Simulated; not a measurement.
# Mg2Te2Al2LuGa2, PBE: a self-consistent calculation at fixed positions

Program: an electronic-structure code (development build), plane waves with its own PAW datasets. The cell is a stack of two films. It was generated, and needn't be a real material.

## Input

Lengths are in Å, energies in eV and positions fractional. Keys for the starting density, mixing and convergence are left out.

```yaml
crystal:
  lattice:
    - [6.773568, 0.001591, -0.003194]
    - [-0.000988, -4.203842, -0.00032]
    - [-0.0035, 0.000565, 7.413823]
  atoms:
    - { symbol: Mg, position: [0.393998, 0.891985, 0.195228] }
    - { symbol: Mg, position: [0.882179, 0.392315, 0.346823] }
    - { symbol: Te, position: [0.766614, 0.896845, 0.197831] }
    - { symbol: Te, position: [0.25428, 0.393344, 0.383406] }
    - { symbol: Al, position: [0.901578, 0.252903, 0.792394] }
    - { symbol: Al, position: [0.608311, 0.7705, 0.914296] }
    - { symbol: Lu, position: [0.258851, 0.734695, 0.649961] }
    - { symbol: Ga, position: [0.523271, 0.225781, 0.780484] }
    - { symbol: Ga, position: [0.029644, 0.744341, 0.915166] }
kpoints:
  mp_grid: { grid: [3, 4, 3], shift: [0.5, 0.5, 0.5] }
magnetization:
  spin_polarized: false
scf:
  occupations: { method: fermi_dirac }
  lower_state_search: "off"
hamiltonian:
  pseudopotentials: { kind: paw }
  xc: pbe
basis:
  ecutwfc: 420
```

## Result

- Free energy: -41178.2369 eV per cell, -4575.3597 eV per atom (its zero depends on the PAW datasets)
- Energy extrapolated to zero smearing: -41178.1774 eV per cell
- Valence electrons: 109
- k-points at the start of the run: 18
- Spin: not polarised

Electrons near each atom are the smooth valence density's integral over a sphere (radii in Å: Mg 1.40, Te 1.40, Al 1.40, Lu 1.40, Ga 1.40). The spheres may overlap, only waves up to 11 Å⁻¹ are summed, and the values aren't ionic charges.

| Atom | Electrons |
|---|---|
| Mg 1 | 9.14 |
| Mg 2 | 9.25 |
| Te 3 | 14.51 |
| Te 4 | 14.51 |
| Al 5 | 2.11 |
| Al 6 | 2.47 |
| Lu 7 | 23.17 |
| Ga 8 | 12.27 |
| Ga 9 | 12.26 |

Long-wave Fourier components of the smooth valence density, as its integral over the cell times exp(-iG·r), in electrons:

| h k l | d, Å | Re | Im |
|---|---|---|---|
| 0 0 1 | 7.414 | -6.48 | 0.77 |
| 1 0 0 | 6.774 | -0.64 | -20.2 |
| 1 0 -1 | 5.003 | -16.3 | 26.3 |
| 1 0 1 | 4.998 | 20.6 | 15.2 |
| 0 1 0 | 4.204 | -0.51 | 19.9 |
| 0 0 2 | 3.707 | -27.1 | 2.49 |
| 0 1 -1 | 3.657 | 23.7 | 11.0 |
| 0 1 1 | 3.657 | 7.93 | 4.39 |
| 1 -1 0 | 3.573 | -24.7 | 1.14 |
| 1 1 0 | 3.571 | 5.04 | 22.2 |
| 2 0 0 | 3.387 | -17.6 | 13.0 |
| 1 0 -2 | 3.253 | 22.3 | -17.3 |
| 1 0 2 | 3.251 | 6.51 | 9.22 |
| 1 -1 -1 | 3.219 | -15.1 | 2.50 |

This state isn't known to be the ground state.
